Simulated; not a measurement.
# SrZn2Sb2, PBE0: a self-consistent calculation at fixed positions

Program: an electronic-structure code (development build), plane waves with its own PAW datasets. The cell is a known structure type with other elements put in, at an estimated volume. It was generated, and needn't be a real material.

## Input

Lengths are in Å, energies in eV and positions fractional. Keys for the starting density, mixing and convergence are left out.

```yaml
crystal:
  lattice:
    - [2.256617, 3.908571, 0.0]
    - [-2.256617, 3.908571, 0.0]
    - [0.0, 0.0, 7.496817]
  atoms:
    - { symbol: Sr, position: [0.0, 0.0, 0.0] }
    - { symbol: Zn, position: [0.3333, 0.3334, 0.6308] }
    - { symbol: Zn, position: [0.6667, 0.6666, 0.3692] }
    - { symbol: Sb, position: [0.3333, 0.3334, 0.2508] }
    - { symbol: Sb, position: [0.6667, 0.6666, 0.7492] }
kpoints:
  mp_grid: { grid: [3, 3, 2], shift: [0, 0, 0] }
magnetization:
  spin_polarized: false
scf:
  occupations: { method: cold, width: 0.154 }
hamiltonian:
  pseudopotentials: { kind: paw }
  xc: pbe0
basis:
  ecutwfc: 420
```

## Result

The hybrid ran on the mesh above. Its free energy and density were then corrected to a 5×5×3 mesh, by adding the change that a PBE run showed between the two meshes.

- Free energy: -23163.2761 eV per cell, -4632.6552 eV per atom (its zero depends on the PAW datasets)
- Valence electrons: 64
- k-points at the start of the run: 8
- Spin: not polarised

Electrons near each atom are the smooth valence density's integral over a sphere (radii in Å: Sr 1.40, Zn 1.40, Sb 1.40). The spheres may overlap, only waves up to 11 Å⁻¹ are summed, and the values aren't ionic charges.

| Atom | Electrons |
|---|---|
| Sr 1 | 8.09 |
| Zn 2 | 11.08 |
| Zn 3 | 11.08 |
| Sb 4 | 13.29 |
| Sb 5 | 13.29 |

Long-wave Fourier components of the smooth valence density, as its integral over the cell times exp(-iG·r), in electrons:

| h k l | d, Å | Re | Im |
|---|---|---|---|
| 0 0 1 | 7.497 | -6.83 | 0.00 |
| 0 1 0 | 3.909 | -14.4 | 0.00 |
| 1 0 0 | 3.909 | -14.3 | 0.00 |
| 1 1 0 | 3.909 | -14.3 | 0.00 |
| 0 0 2 | 3.748 | -16.6 | 0.00 |
| 0 1 1 | 3.466 | 5.72 | 0.00 |
| 0 1 -1 | 3.466 | 17.4 | 0.00 |
| 1 0 1 | 3.466 | 5.71 | 0.00 |
| 1 0 -1 | 3.466 | 17.3 | 0.00 |
| 1 1 1 | 3.466 | 17.3 | 0.00 |
| 1 1 -1 | 3.466 | 5.71 | 0.00 |
| 0 1 2 | 2.705 | -0.83 | 0.00 |
| 0 1 -2 | 2.705 | 26.4 | 0.00 |
| 1 0 2 | 2.705 | -0.85 | 0.00 |

This state isn't known to be the ground state.
